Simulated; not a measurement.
# Ba3P2O6, r2SCAN: a self-consistent calculation at fixed positions

Program: an electronic-structure code (development build), plane waves with its own PAW datasets. The cell is a slab in vacuum. It was generated, and needn't be a real material.

## Input

Lengths are in Å, energies in eV and positions fractional. Keys for the starting density, mixing and convergence are left out.

```yaml
crystal:
  lattice:
    - [10.90228, 0.0, 0.0]
    - [0.748072, 3.873403, 0.0]
    - [0.0, 0.0, 12.874786]
  atoms:
    - { symbol: Ba, position: [0.044653, 0.500891, 0.167772] }
    - { symbol: P, position: [0.797449, 0.093034, 0.035745] }
    - { symbol: P, position: [0.274332, 0.863857, 0.273544] }
    - { symbol: O, position: [0.613618, 0.191072, 0.064545] }
    - { symbol: O, position: [0.453055, 0.768001, 0.24727] }
    - { symbol: Ba, position: [0.685568, 0.662923, 0.218008] }
    - { symbol: Ba, position: [0.387909, 0.314466, 0.09643] }
    - { symbol: O, position: [0.872911, 0.056201, 0.18177] }
    - { symbol: O, position: [0.842906, 0.572094, 0.021169] }
    - { symbol: O, position: [0.198603, 0.902779, 0.128172] }
    - { symbol: O, position: [0.237777, 0.372384, 0.277263] }
kpoints:
  mp_grid: { grid: [2, 5, 1], shift: [0.0, 0.0, 0.0] }
magnetization:
  spin_polarized: false
scf:
  occupations: { method: fermi_dirac }
  lower_state_search: "off"
hamiltonian:
  pseudopotentials: { kind: paw }
  xc: r2scan
basis:
  ecutwfc: 500
```

## Result

- Free energy: -22826.9040 eV per cell, -2075.1731 eV per atom (its zero depends on the PAW datasets)
- Energy extrapolated to zero smearing: -22826.9033 eV per cell
- Valence electrons: 76
- k-points at the start of the run: 6
- Spin: not polarised

Electrons near each atom are the smooth valence density's integral over a sphere (radii in Å: Ba 1.40, P 1.39, O 0.95). The spheres may overlap, only waves up to 11 Å⁻¹ are summed, and the values aren't ionic charges.

| Atom | Electrons |
|---|---|
| Ba 1 | 7.43 |
| P 2 | 4.39 |
| P 3 | 4.57 |
| O 4 | 5.58 |
| O 5 | 5.60 |
| Ba 6 | 7.36 |
| Ba 7 | 7.39 |
| O 8 | 5.60 |
| O 9 | 5.57 |
| O 10 | 5.62 |
| O 11 | 5.65 |

Long-wave Fourier components of the smooth valence density, as its integral over the cell times exp(-iG·r), in electrons:

| h k l | d, Å | Re | Im |
|---|---|---|---|
| 0 0 1 | 12.875 | 35.1 | -52.8 |
| 1 0 0 | 10.704 | -1.41 | -0.38 |
| 1 0 1 | 8.231 | -5.14 | 9.92 |
| 1 0 -1 | 8.231 | 8.09 | 6.50 |
| 0 0 2 | 6.437 | -14.1 | -31.3 |
| 1 0 2 | 5.517 | 3.73 | 9.11 |
| 1 0 -2 | 5.517 | -1.52 | 14.1 |
| 2 0 0 | 5.352 | -10.8 | 5.23 |
| 2 0 1 | 4.942 | -2.11 | 10.9 |
| 2 0 -1 | 4.942 | -3.97 | -2.42 |
| 0 0 3 | 4.292 | -7.06 | 0.91 |
| 2 0 2 | 4.116 | 1.10 | 2.24 |
| 2 0 -2 | 4.116 | 1.06 | 3.67 |
| 1 0 3 | 3.983 | -2.87 | 2.56 |

This state isn't known to be the ground state.
